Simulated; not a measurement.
# Fe4O8H4Co, PBE: a self-consistent calculation at fixed positions

Program: an electronic-structure code (development build), plane waves with its own PAW datasets. The cell is a crystal's, with a point defect. It was generated, and needn't be a real material.

## Input

Lengths are in Å, energies in eV and positions fractional. Keys for the starting density, mixing and convergence are left out.

```yaml
crystal:
  lattice:
    - [9.860685, 0.020964, -0.045687]
    - [0.00637, 3.066349, -0.027201]
    - [-0.021127, -0.041394, 4.662092]
  atoms:
    - { symbol: Fe, position: [0.853186, 0.257226, 0.039904] }
    - { symbol: Fe, position: [0.64708, 0.730956, 0.552776] }
    - { symbol: Fe, position: [0.345182, 0.314702, 0.458469] }
    - { symbol: Fe, position: [0.144581, 0.750606, 0.921332] }
    - { symbol: O, position: [0.20585, 0.258936, 0.688068] }
    - { symbol: O, position: [0.30228, 0.747078, 0.204341] }
    - { symbol: O, position: [0.705688, 0.273833, 0.781545] }
    - { symbol: O, position: [0.792817, 0.716427, 0.293118] }
    - { symbol: O, position: [0.051541, 0.279762, 0.19331] }
    - { symbol: O, position: [0.457029, 0.798706, 0.704611] }
    - { symbol: O, position: [0.544756, 0.253078, 0.268538] }
    - { symbol: O, position: [0.952411, 0.76983, 0.794202] }
    - { symbol: H, position: [0.094272, 0.223388, 0.38558] }
    - { symbol: H, position: [0.427117, 0.760513, 0.885987] }
    - { symbol: H, position: [0.582535, 0.272596, 0.075599] }
    - { symbol: H, position: [0.931294, 0.742301, 0.58018] }
    - { symbol: Co, position: [0.433931, 0.24749, 0.972793] }
kpoints:
  mp_grid: { grid: [2, 6, 4], shift: [0.5, 0.0, 0.0] }
magnetization:
  spin_polarized: false
scf:
  occupations: { method: fermi_dirac }
  lower_state_search: "off"
hamiltonian:
  pseudopotentials: { kind: paw }
  xc: pbe
basis:
  ecutwfc: 420
```

## Result

- Free energy: -27640.0821 eV per cell, -1625.8872 eV per atom (its zero depends on the PAW datasets)
- Energy extrapolated to zero smearing: -27639.8086 eV per cell
- Valence electrons: 133
- k-points at the start of the run: 24
- Spin: not polarised

Electrons near each atom are the smooth valence density's integral over a sphere (radii in Å: Fe 1.40, O 0.95, H 0.66, Co 1.39). The spheres may overlap, only waves up to 11 Å⁻¹ are summed, and the values aren't ionic charges.

| Atom | Electrons |
|---|---|
| Fe 1 | 16.00 |
| Fe 2 | 16.18 |
| Fe 3 | 16.60 |
| Fe 4 | 15.99 |
| O 5 | 5.70 |
| O 6 | 5.64 |
| O 7 | 5.65 |
| O 8 | 5.61 |
| O 9 | 5.78 |
| O 10 | 5.99 |
| O 11 | 5.92 |
| O 12 | 5.79 |
| H 13 | 0.97 |
| H 14 | 1.37 |
| H 15 | 1.10 |
| H 16 | 0.92 |
| Co 17 | 18.03 |

Long-wave Fourier components of the smooth valence density, as its integral over the cell times exp(-iG·r), in electrons:

| h k l | d, Å | Re | Im |
|---|---|---|---|
| 1 0 0 | 9.860 | -14.6 | -6.95 |
| 2 0 0 | 4.930 | -4.40 | 10.4 |
| 0 0 1 | 4.661 | 14.1 | 6.32 |
| 1 0 -1 | 4.229 | 16.1 | -3.07 |
| 1 0 1 | 4.199 | 19.7 | -4.52 |
| 2 0 -1 | 3.403 | 0.07 | 9.50 |
| 2 0 1 | 3.372 | 24.2 | 11.7 |
| 3 0 0 | 3.287 | -3.77 | -12.0 |
| 0 1 0 | 3.066 | -7.17 | -12.1 |
| 1 1 0 | 2.931 | -3.68 | 11.5 |
| 1 -1 0 | 2.924 | 6.43 | -9.83 |
| 3 0 -1 | 2.698 | -37.6 | -10.4 |
| 3 0 1 | 2.675 | -33.0 | -14.6 |
| 2 1 0 | 2.608 | 33.1 | -8.15 |

This state isn't known to be the ground state.
